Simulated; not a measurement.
# Y2S2, PBE: a self-consistent calculation at fixed positions

Program: an electronic-structure code (development build), plane waves with its own PAW datasets. The cell is strained, with displaced atoms. It was generated, and needn't be a real material.

## Input

Lengths are in Å, energies in eV and positions fractional. Keys for the starting density, mixing and convergence are left out.

```yaml
crystal:
  lattice:
    - [-2.680847, 5.473166, 2.896343]
    - [2.654345, 0.050931, 2.767977]
    - [2.671133, 2.714654, 0.034143]
  atoms:
    - { symbol: "Y", position: [0.254506, 0.729197, 0.531711] }
    - { symbol: "Y", position: [0.743706, 0.260056, 0.503358] }
    - { symbol: S, position: [0.009183, 0.982907, 0.028468] }
    - { symbol: S, position: [0.499021, 0.529755, 0.86326] }
kpoints:
  mp_grid: { grid: [3, 6, 6], shift: [0.0, 0.0, 0.5] }
magnetization:
  spin_polarized: false
scf:
  occupations: { method: fermi_dirac }
  lower_state_search: "off"
hamiltonian:
  pseudopotentials: { kind: paw }
  xc: pbe
basis:
  ecutwfc: 420
```

## Result

- Free energy: -9507.7191 eV per cell, -2376.9298 eV per atom (its zero depends on the PAW datasets)
- Energy extrapolated to zero smearing: -9507.6911 eV per cell
- Valence electrons: 34
- k-points at the start of the run: 54
- Spin: not polarised

Electrons near each atom are the smooth valence density's integral over a sphere (radii in Å: Y 1.40, S 1.32). The spheres may overlap, only waves up to 11 Å⁻¹ are summed, and the values aren't ionic charges.

| Atom | Electrons |
|---|---|
| Y 1 | 9.22 |
| Y 2 | 9.11 |
| S 3 | 5.54 |
| S 4 | 5.76 |

Long-wave Fourier components of the smooth valence density, as its integral over the cell times exp(-iG·r), in electrons:

| h k l | d, Å | Re | Im |
|---|---|---|---|
| 1 0 0 | 6.376 | -0.62 | -0.33 |
| 0 1 0 | 3.291 | -1.12 | 0.90 |
| 1 0 1 | 3.247 | 2.43 | -3.22 |
| 0 1 1 | 3.237 | 0.75 | -2.16 |
| 2 0 0 | 3.188 | -5.37 | -0.44 |
| 1 1 1 | 3.168 | -6.06 | 2.32 |
| 0 0 1 | 3.117 | -6.31 | 2.93 |
| 1 -1 0 | 3.091 | -5.27 | 0.39 |
| 1 1 0 | 2.781 | 14.3 | 0.08 |
| 2 0 1 | 2.712 | 12.6 | 0.14 |
| 1 -1 -1 | 2.669 | 12.8 | -0.54 |
| 2 1 1 | 2.556 | 0.92 | -1.68 |
| 1 0 -1 | 2.499 | 0.13 | 1.63 |
| 2 -1 0 | 2.454 | 1.30 | -0.77 |

This state isn't known to be the ground state.
